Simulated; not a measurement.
# DyB12, PBE: a self-consistent calculation at fixed positions

Program: an electronic-structure code (development build), plane waves with its own PAW datasets. The cell is a known structure type with other elements put in, at an estimated volume. It was generated, and needn't be a real material.

## Input

Lengths are in Å, energies in eV and positions fractional. Keys for the starting density, mixing and convergence are left out.

```yaml
crystal:
  lattice:
    - [0.0, 3.715275, 3.715275]
    - [3.715275, 0.0, 3.715275]
    - [3.715275, 3.715275, 0.0]
  atoms:
    - { symbol: Dy, position: [0.0, 0.0, 0.0] }
    - { symbol: B, position: [0.8412, 0.5, 0.5] }
    - { symbol: B, position: [0.8412, 0.5, 0.1588] }
    - { symbol: B, position: [0.5, 0.8412, 0.1588] }
    - { symbol: B, position: [0.5, 0.8412, 0.5] }
    - { symbol: B, position: [0.1588, 0.5, 0.5] }
    - { symbol: B, position: [0.5, 0.1588, 0.5] }
    - { symbol: B, position: [0.5, 0.1588, 0.8412] }
    - { symbol: B, position: [0.1588, 0.5, 0.8412] }
    - { symbol: B, position: [0.1588, 0.8412, 0.5] }
    - { symbol: B, position: [0.5, 0.5, 0.8412] }
    - { symbol: B, position: [0.5, 0.5, 0.1588] }
    - { symbol: B, position: [0.8412, 0.1588, 0.5] }
kpoints:
  mp_grid: { grid: [4, 4, 4], shift: [0.0, 0.0, 0.0] }
magnetization:
  spin_polarized: false
scf:
  occupations: { method: fermi_dirac }
  lower_state_search: "off"
hamiltonian:
  pseudopotentials: { kind: paw }
  xc: pbe
basis:
  ecutwfc: 420
```

## Result

- Free energy: -12475.8990 eV per cell, -959.6845 eV per atom (its zero depends on the PAW datasets)
- Energy extrapolated to zero smearing: -12475.6036 eV per cell
- Valence electrons: 56
- k-points at the start of the run: 8
- Spin: not polarised

Electrons near each atom are the smooth valence density's integral over a sphere (radii in Å: Dy 1.40, B 1.15). The spheres may overlap, only waves up to 11 Å⁻¹ are summed, and the values aren't ionic charges.

| Atom | Electrons |
|---|---|
| Dy 1 | 18.10 |
| B 2 | 3.47 |
| B 3 | 3.47 |
| B 4 | 3.47 |
| B 5 | 3.47 |
| B 6 | 3.47 |
| B 7 | 3.47 |
| B 8 | 3.47 |
| B 9 | 3.47 |
| B 10 | 3.47 |
| B 11 | 3.47 |
| B 12 | 3.47 |
| B 13 | 3.47 |

Long-wave Fourier components of the smooth valence density, as its integral over the cell times exp(-iG·r), in electrons:

| h k l | d, Å | Re | Im |
|---|---|---|---|
| 0 0 1 | 4.290 | 9.88 | 0.00 |
| 0 1 0 | 4.290 | 9.88 | 0.00 |
| 1 0 0 | 4.290 | 9.88 | 0.00 |
| 1 1 1 | 4.290 | 9.88 | 0.00 |
| 0 1 1 | 3.715 | 13.8 | 0.00 |
| 1 0 1 | 3.715 | 13.8 | 0.00 |
| 1 1 0 | 3.715 | 13.8 | 0.00 |
| 0 1 -1 | 2.627 | 7.76 | 0.00 |
| 1 0 -1 | 2.627 | 7.76 | 0.00 |
| 1 1 2 | 2.627 | 7.76 | 0.00 |
| 1 2 1 | 2.627 | 7.76 | 0.00 |
| 1 -1 0 | 2.627 | 7.76 | 0.00 |
| 2 1 1 | 2.627 | 7.76 | 0.00 |
| 0 1 2 | 2.240 | 12.0 | 0.00 |

This state isn't known to be the ground state.
